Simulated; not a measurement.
# BaEr, PBE: a self-consistent calculation at fixed positions

Program: an electronic-structure code (development build), plane waves with its own PAW datasets. The cell is a crystal's, with a point defect. It was generated, and needn't be a real material.

## Input

Lengths are in Å, energies in eV and positions fractional. Keys for the starting density, mixing and convergence are left out.

```yaml
crystal:
  lattice:
    - [2.234797, 3.756895, 0.032973]
    - [-2.218224, 3.747327, -0.00593]
    - [0.045084, 0.018093, 5.067913]
  atoms:
    - { symbol: Ba, position: [0.259158, 0.303934, 0.402544] }
    - { symbol: Er, position: [0.004749, 0.966931, 0.97971] }
kpoints:
  mp_grid: { grid: [5, 5, 4], shift: [0.0, 0.0, 0.5] }
magnetization:
  spin_polarized: false
scf:
  occupations: { method: fermi_dirac }
  lower_state_search: "off"
hamiltonian:
  pseudopotentials: { kind: paw }
  xc: pbe
basis:
  ecutwfc: 420
```

## Result

- Free energy: -18034.7452 eV per cell, -9017.3726 eV per atom (its zero depends on the PAW datasets)
- Energy extrapolated to zero smearing: -18034.4488 eV per cell
- Valence electrons: 32
- k-points at the start of the run: 50
- Spin: not polarised

Electrons near each atom are the smooth valence density's integral over a sphere (radii in Å: Ba 1.40, Er 1.40). The spheres may overlap, only waves up to 11 Å⁻¹ are summed, and the values aren't ionic charges.

| Atom | Electrons |
|---|---|
| Ba 1 | 7.45 |
| Er 2 | 20.00 |

Long-wave Fourier components of the smooth valence density, as its integral over the cell times exp(-iG·r), in electrons:

| h k l | d, Å | Re | Im |
|---|---|---|---|
| 0 0 1 | 5.067 | 13.0 | -1.42 |
| 1 0 0 | 3.836 | 16.3 | -5.37 |
| 0 1 0 | 3.822 | 14.6 | -1.15 |
| 1 1 0 | 3.752 | 11.8 | 4.69 |
| 1 0 1 | 3.087 | 12.8 | 4.43 |
| 0 1 -1 | 3.068 | 17.5 | 3.27 |
| 0 1 1 | 3.035 | 12.9 | 8.10 |
| 1 0 -1 | 3.031 | 16.6 | 0.46 |
| 1 1 1 | 3.026 | 17.2 | 5.03 |
| 1 1 -1 | 3.005 | 16.3 | -2.14 |
| 0 0 2 | 2.534 | 13.4 | 5.51 |
| 1 -1 0 | 2.226 | 12.9 | -2.30 |
| 2 1 0 | 2.185 | 12.0 | 3.02 |
| 1 2 0 | 2.177 | 11.6 | 5.37 |

This state isn't known to be the ground state.
